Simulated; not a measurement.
# Au3Y3In3, PBE: a self-consistent calculation at fixed positions

Program: an electronic-structure code (development build), plane waves with its own PAW datasets. The cell is strained, with displaced atoms. It was generated, and needn't be a real material.

## Input

Lengths are in Å, energies in eV and positions fractional. Keys for the starting density, mixing and convergence are left out.

```yaml
crystal:
  lattice:
    - [3.899327, 6.642184, 0.02592]
    - [-3.94132, 6.666428, 0.021934]
    - [0.002025, 0.014035, 3.906335]
  atoms:
    - { symbol: Au, position: [0.337656, 0.34108, 0.992424] }
    - { symbol: Au, position: [0.668894, 0.669073, 0.009879] }
    - { symbol: "Y", position: [0.587713, 0.406867, 0.511717] }
    - { symbol: "Y", position: [0.411559, 0.003626, 0.504902] }
    - { symbol: "Y", position: [0.006785, 0.576444, 0.509308] }
    - { symbol: Au, position: [0.992907, 0.000325, 0.519783] }
    - { symbol: In, position: [0.24725, 0.746568, 0.010692] }
    - { symbol: In, position: [0.759652, 0.986601, 0.013473] }
    - { symbol: In, position: [0.007095, 0.24069, 0.994615] }
kpoints:
  mp_grid: { grid: [3, 3, 5], shift: [0.0, 0.5, 0.0] }
magnetization:
  spin_polarized: false
scf:
  occupations: { method: fermi_dirac }
  lower_state_search: "off"
hamiltonian:
  pseudopotentials: { kind: paw }
  xc: pbe
basis:
  ecutwfc: 420
```

## Result

- Free energy: -67794.2522 eV per cell, -7532.6947 eV per atom (its zero depends on the PAW datasets)
- Energy extrapolated to zero smearing: -67794.2124 eV per cell
- Valence electrons: 129
- k-points at the start of the run: 23
- Spin: not polarised

Electrons near each atom are the smooth valence density's integral over a sphere (radii in Å: Au 1.40, Y 1.40, In 1.40). The spheres may overlap, only waves up to 11 Å⁻¹ are summed, and the values aren't ionic charges.

| Atom | Electrons |
|---|---|
| Au 1 | 17.96 |
| Au 2 | 17.91 |
| Y 3 | 8.83 |
| Y 4 | 8.81 |
| Y 5 | 8.84 |
| Au 6 | 18.07 |
| In 7 | 11.56 |
| In 8 | 11.61 |
| In 9 | 11.58 |

Long-wave Fourier components of the smooth valence density, as its integral over the cell times exp(-iG·r), in electrons:

| h k l | d, Å | Re | Im |
|---|---|---|---|
| 0 1 0 | 6.774 | 4.70 | 0.48 |
| 1 0 0 | 6.737 | 5.65 | 0.17 |
| 1 1 0 | 6.654 | 5.32 | 2.25 |
| 1 -1 0 | 3.920 | 26.7 | 6.60 |
| 0 0 1 | 3.906 | 21.5 | 1.58 |
| 1 2 0 | 3.871 | 23.8 | 2.94 |
| 2 1 0 | 3.851 | 24.8 | -5.95 |
| 0 1 1 | 3.388 | -11.0 | 2.29 |
| 0 2 0 | 3.387 | 3.93 | 1.12 |
| 1 0 1 | 3.386 | -11.5 | 1.30 |
| 0 1 -1 | 3.380 | -15.4 | 1.31 |
| 1 1 1 | 3.379 | -13.0 | 1.44 |
| 1 0 -1 | 3.373 | -13.9 | -2.14 |
| 2 0 0 | 3.369 | 3.05 | 1.16 |

This state isn't known to be the ground state.
